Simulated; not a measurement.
# Br2Sm2Bi4O8, r2SCAN +U: a self-consistent calculation at fixed positions

Program: an electronic-structure code (development build), plane waves with its own PAW datasets. The cell is a slab in vacuum. It was generated, and needn't be a real material.

## Input

Lengths are in Å, energies in eV and positions fractional. Keys for the starting density, mixing and convergence are left out.

```yaml
crystal:
  lattice:
    - [3.975058, 0.0, 0.0]
    - [-0.056984, 3.876148, 0.0]
    - [0.0, 0.0, 32.98528379]
  atoms:
    - { symbol: Br, position: [0.936214, 0.040384, 0.47450219] }
    - { symbol: Br, position: [0.83354, 0.981023, 0.74230933] }
    - { symbol: Sm, position: [0.015804, 0.967664, 0.33896468] }
    - { symbol: Sm, position: [0.934129, 0.049294, 0.61156552] }
    - { symbol: Bi, position: [0.46184, 0.511127, 0.25769067] }
    - { symbol: Bi, position: [0.416094, 0.437037, 0.54015116] }
    - { symbol: Bi, position: [0.497139, 0.48671, 0.40874817] }
    - { symbol: Bi, position: [0.380576, 0.474979, 0.68972485] }
    - { symbol: O, position: [0.527612, 0.018162, 0.28971285] }
    - { symbol: O, position: [0.430384, 0.989413, 0.57332011] }
    - { symbol: O, position: [0.045967, 0.5077, 0.29527953] }
    - { symbol: O, position: [0.924029, 0.534842, 0.56302452] }
    - { symbol: O, position: [0.469273, 0.036758, 0.38120542] }
    - { symbol: O, position: [0.393867, 0.93974, 0.65585382] }
    - { symbol: O, position: [0.983604, 0.506285, 0.37758564] }
    - { symbol: O, position: [0.886903, 0.478032, 0.65005691] }
kpoints:
  mp_grid: { grid: [5, 5, 1], shift: [0.0, 0.0, 0.0] }
magnetization:
  spin_polarized: false
scf:
  occupations: { method: fermi_dirac }
hamiltonian:
  pseudopotentials: { kind: paw }
  xc: r2scan
  hubbard:
    projectors: all-electron-ortho-atomic
    sites: [{ species: Sm, l: f, u_eff: 3.76 }]
efield:
  axis: 3
  dipole_correction: true
basis:
  ecutwfc: 500
```

## Result

- Free energy: -76290.6702 eV per cell, -4768.1669 eV per atom (its zero depends on the PAW datasets)
- Energy extrapolated to zero smearing: -76290.5206 eV per cell
- Valence electrons: 154
- k-points at the start of the run: 13
- Spin: not polarised

Electrons near each atom are the smooth valence density's integral over a sphere (radii in Å: Br 1.40, Sm 1.40, Bi 1.40, O 0.95). The spheres may overlap, only waves up to 11 Å⁻¹ are summed, and the values aren't ionic charges.

| Atom | Electrons |
|---|---|
| Br 1 | 6.10 |
| Br 2 | 6.04 |
| Sm 3 | 13.78 |
| Sm 4 | 13.73 |
| Bi 5 | 12.80 |
| Bi 6 | 12.87 |
| Bi 7 | 12.88 |
| Bi 8 | 12.61 |
| O 9 | 5.67 |
| O 10 | 5.77 |
| O 11 | 5.71 |
| O 12 | 5.75 |
| O 13 | 5.83 |
| O 14 | 5.71 |
| O 15 | 5.78 |
| O 16 | 5.71 |

Eigenvalues of the Hubbard occupation matrices (for one spin):

- Sm 3 4f: 0.01 0.01 0.01 0.02 0.63 1.00 1.00
- Sm 4 4f: 0.01 0.01 0.02 0.04 0.48 1.00 1.00

Long-wave Fourier components of the smooth valence density, as its integral over the cell times exp(-iG·r), in electrons:

| h k l | d, Å | Re | Im |
|---|---|---|---|
| 0 0 1 | 32.985 | -90.5 | -7.76 |
| 0 0 2 | 16.493 | -16.7 | -4.34 |
| 0 0 3 | 10.995 | 48.6 | 19.0 |
| 0 0 4 | 8.246 | -15.5 | -14.5 |
| 0 0 5 | 6.597 | -1.17 | 4.07 |
| 0 0 6 | 5.497 | -11.1 | -9.82 |
| 0 0 7 | 4.712 | 12.0 | 22.0 |
| 0 0 8 | 4.123 | 1.62 | -16.9 |
| 1 0 0 | 3.975 | -8.81 | -6.26 |
| 1 0 1 | 3.946 | -0.75 | 7.44 |
| 1 0 -1 | 3.946 | 5.14 | -1.28 |
| 0 1 0 | 3.876 | -9.56 | -5.65 |
| 1 0 2 | 3.864 | 2.08 | 3.82 |
| 1 0 -2 | 3.864 | 3.04 | 1.75 |

This state isn't known to be the ground state.
